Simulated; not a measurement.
# O6Bi2Sm, PBE: a self-consistent calculation at fixed positions

Program: an electronic-structure code (development build), plane waves with its own PAW datasets. The cell is a known structure type with other elements put in, at an estimated volume. It was generated, and needn't be a real material.

## Input

Lengths are in Å, energies in eV and positions fractional. Keys for the starting density, mixing and convergence are left out.

```yaml
crystal:
  lattice:
    - [2.04362861, 3.53966524, 0.0]
    - [-2.04362861, 3.53966524, 0.0]
    - [0.0, 0.0, 10.00342205]
  atoms:
    - { symbol: O, position: [0.6667, 0.6666, 0.66] }
    - { symbol: O, position: [0.3333, 0.3334, 0.34] }
    - { symbol: O, position: [0.6667, 0.6666, 0.94] }
    - { symbol: O, position: [0.3333, 0.3334, 0.06] }
    - { symbol: Bi, position: [0.6667, 0.6666, 0.357] }
    - { symbol: Bi, position: [0.3333, 0.3334, 0.643] }
    - { symbol: O, position: [0.0, 0.0, 0.21] }
    - { symbol: O, position: [0.0, 0.0, 0.79] }
    - { symbol: Sm, position: [0.0, 0.0, 0.0] }
kpoints:
  mp_grid: { grid: [5, 5, 2], shift: [0.0, 0.0, 0.5] }
magnetization:
  spin_polarized: true
scf:
  occupations: { method: gaussian, width: 0.1162 }
hamiltonian:
  pseudopotentials: { kind: paw }
  xc: pbe
basis:
  ecutwfc: 420
```

## Result

- Free energy: -36435.5082 eV per cell, -4048.3898 eV per atom (its zero depends on the PAW datasets)
- Energy extrapolated to zero smearing: -36435.4896 eV per cell
- Valence electrons: 82
- k-points at the start of the run: 15
- Spin: collinear
- Total spin moment of the cell: about 2.0 μB

Electrons near each atom are the smooth valence density's integral over a sphere (radii in Å: O 0.95, Bi 1.40, Sm 1.40). The spheres may overlap, only waves up to 11 Å⁻¹ are summed, and the values aren't ionic charges. The spin moments are the program's own, from other spheres that don't overlap.

| Atom | Electrons | Spin moment, μB |
|---|---|---|
| O 1 | 5.51 | -0.08 |
| O 2 | 5.51 | -0.08 |
| O 3 | 5.41 | -0.90 |
| O 4 | 5.41 | -0.90 |
| Bi 5 | 12.50 | 0.00 |
| Bi 6 | 12.50 | 0.00 |
| O 7 | 5.49 | -0.38 |
| O 8 | 5.49 | -0.38 |
| Sm 9 | 13.90 | 4.47 |

Long-wave Fourier components of the smooth valence density, as its integral over the cell times exp(-iG·r), in electrons:

| h k l | d, Å | Re | Im |
|---|---|---|---|
| 0 0 1 | 10.003 | 5.23 | 0.00 |
| 0 0 2 | 5.002 | 0.81 | 0.00 |
| 0 1 0 | 3.540 | 0.84 | 0.00 |
| 1 1 0 | 3.540 | 0.86 | 0.00 |
| 1 0 0 | 3.540 | 0.86 | 0.00 |
| 0 1 1 | 3.337 | 17.2 | 0.00 |
| 0 1 -1 | 3.337 | 13.9 | 0.00 |
| 1 1 1 | 3.337 | 13.9 | 0.00 |
| 1 1 -1 | 3.337 | 17.2 | 0.00 |
| 1 0 1 | 3.337 | 17.2 | 0.00 |
| 1 0 -1 | 3.337 | 13.9 | 0.00 |
| 0 0 3 | 3.334 | 32.1 | 0.00 |
| 0 1 2 | 2.889 | -10.1 | 0.00 |
| 0 1 -2 | 2.889 | 11.9 | 0.00 |

This state isn't known to be the ground state. An open f shell has many self-consistent states, and a run often ends in a higher one.
